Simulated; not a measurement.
# Pt4Na2, PBE with spin-orbit coupling: a self-consistent calculation at fixed positions

Program: an electronic-structure code (development build), plane waves with its own PAW datasets. The cell is strained, with displaced atoms. It was generated, and needn't be a real material.

## Input

Lengths are in Å, energies in eV and positions fractional. Keys for the starting density, mixing and convergence are left out.

```yaml
crystal:
  lattice:
    - [0.10387, 3.784657, 3.817421]
    - [3.845758, 0.058331, 3.86296]
    - [3.862609, 3.847047, 0.04148]
  atoms:
    - { symbol: Pt, position: [0.489241, 0.482138, 0.517186] }
    - { symbol: Pt, position: [0.988449, 0.495823, 0.504158] }
    - { symbol: Pt, position: [0.512934, 0.495403, 0.002184] }
    - { symbol: Pt, position: [0.482144, 0.995812, 0.50717] }
    - { symbol: Na, position: [0.154926, 0.109658, 0.111002] }
    - { symbol: Na, position: [0.892718, 0.87335, 0.862484] }
kpoints:
  mp_grid: { grid: [4, 4, 4], shift: [0.5, 0.0, 0.0] }
magnetization:
  noncollinear: true
  spin_orbit: true
scf:
  occupations: { method: fermi_dirac }
hamiltonian:
  pseudopotentials: { kind: paw_fr }
  xc: pbe
basis:
  ecutwfc: 420
```

## Result

- Free energy: -53205.4026 eV per cell, -8867.5671 eV per atom (its zero depends on the PAW datasets)
- Energy extrapolated to zero smearing: -53205.3500 eV per cell
- Valence electrons: 90
- k-points at the start of the run: 32
- Spin: spinor wavefunctions, with every site's spin moment under 0.01 μB

Electrons near each atom are the smooth valence density's integral over a sphere (radii in Å: Pt 1.40, Na 1.40). The spheres may overlap, only waves up to 11 Å⁻¹ are summed, and the values aren't ionic charges.

| Atom | Electrons |
|---|---|
| Pt 1 | 16.97 |
| Pt 2 | 17.04 |
| Pt 3 | 17.00 |
| Pt 4 | 17.02 |
| Na 5 | 8.37 |
| Na 6 | 8.37 |

Long-wave Fourier components of the smooth valence density, as its integral over the cell times exp(-iG·r), in electrons:

| h k l | d, Å | Re | Im |
|---|---|---|---|
| 1 1 1 | 4.469 | 17.5 | 0.54 |
| 0 0 1 | 4.405 | -17.2 | 3.23 |
| 0 1 0 | 4.378 | -16.7 | -1.38 |
| 1 0 0 | 4.309 | -17.5 | -1.91 |
| 1 1 0 | 3.819 | 0.05 | -1.44 |
| 0 1 1 | 3.800 | 0.68 | 0.20 |
| 1 0 1 | 3.785 | -0.43 | 1.01 |
| 1 1 2 | 2.725 | -12.6 | -2.94 |
| 1 2 1 | 2.725 | -12.7 | 1.86 |
| 0 1 -1 | 2.691 | 12.3 | 1.13 |
| 2 1 1 | 2.686 | -12.2 | 4.26 |
| 1 0 -1 | 2.663 | 11.9 | -0.07 |
| 1 -1 0 | 2.640 | 12.1 | -5.25 |
| 1 2 2 | 2.326 | -24.8 | -1.32 |

This state isn't known to be the ground state.
